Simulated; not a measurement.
# Al4Tb2Ge2Ni, PBE: a self-consistent calculation at fixed positions

Program: an electronic-structure code (development build), plane waves with its own PAW datasets. The cell is strained, with displaced atoms. It was generated, and needn't be a real material.

## Input

Lengths are in Å, energies in eV and positions fractional. Keys for the starting density, mixing and convergence are left out.

```yaml
crystal:
  lattice:
    - [-0.009211, 3.976855, 0.027342]
    - [4.086549, -0.009211, -0.012123]
    - [2.067027, 1.919862, -9.31715]
  atoms:
    - { symbol: Al, position: [0.034203, 0.500246, 0.885932] }
    - { symbol: Al, position: [0.608863, 0.055939, 0.867479] }
    - { symbol: Al, position: [0.909401, 0.446643, 0.126907] }
    - { symbol: Al, position: [0.429974, 0.928563, 0.128426] }
    - { symbol: Tb, position: [0.172391, 0.155171, 0.625548] }
    - { symbol: Tb, position: [0.831157, 0.806911, 0.367478] }
    - { symbol: Ge, position: [0.325008, 0.322838, 0.330984] }
    - { symbol: Ge, position: [0.700774, 0.676011, 0.673279] }
    - { symbol: Ni, position: [0.983378, 0.999968, 0.021324] }
kpoints:
  mp_grid: { grid: [5, 5, 2], shift: [0.5, 0.0, 0.0] }
magnetization:
  spin_polarized: false
scf:
  occupations: { method: fermi_dirac }
  lower_state_search: "off"
hamiltonian:
  pseudopotentials: { kind: paw }
  xc: pbe
basis:
  ecutwfc: 420
```

## Result

- Free energy: -36460.5783 eV per cell, -4051.1754 eV per atom (its zero depends on the PAW datasets)
- Energy extrapolated to zero smearing: -36459.7907 eV per cell
- Valence electrons: 96
- k-points at the start of the run: 26
- Spin: not polarised

Electrons near each atom are the smooth valence density's integral over a sphere (radii in Å: Al 1.40, Tb 1.40, Ge 1.40, Ni 1.38). The spheres may overlap, only waves up to 11 Å⁻¹ are summed, and the values aren't ionic charges.

| Atom | Electrons |
|---|---|
| Al 1 | 2.58 |
| Al 2 | 2.45 |
| Al 3 | 2.62 |
| Al 4 | 2.61 |
| Tb 5 | 17.09 |
| Tb 6 | 17.05 |
| Ge 7 | 13.20 |
| Ge 8 | 13.21 |
| Ni 9 | 18.55 |

Long-wave Fourier components of the smooth valence density, as its integral over the cell times exp(-iG·r), in electrons:

| h k l | d, Å | Re | Im |
|---|---|---|---|
| 0 0 1 | 9.324 | -12.8 | -2.82 |
| 0 0 2 | 4.662 | 0.90 | -3.98 |
| 0 1 1 | 3.997 | 11.7 | -0.76 |
| 0 1 0 | 3.987 | 18.1 | 1.20 |
| 1 0 0 | 3.900 | 20.2 | 2.76 |
| 1 0 1 | 3.878 | 9.68 | 1.52 |
| 0 1 2 | 3.424 | 11.9 | -8.16 |
| 0 1 -1 | 3.405 | 10.4 | -0.30 |
| 1 0 -1 | 3.371 | 10.5 | 3.04 |
| 1 0 2 | 3.329 | 11.6 | -5.16 |
| 0 0 3 | 3.108 | 49.2 | -5.02 |
| 1 -1 0 | 2.856 | 52.5 | -2.93 |
| 1 1 1 | 2.844 | 51.7 | 0.58 |
| 0 1 3 | 2.763 | 25.0 | -1.20 |

This state isn't known to be the ground state.
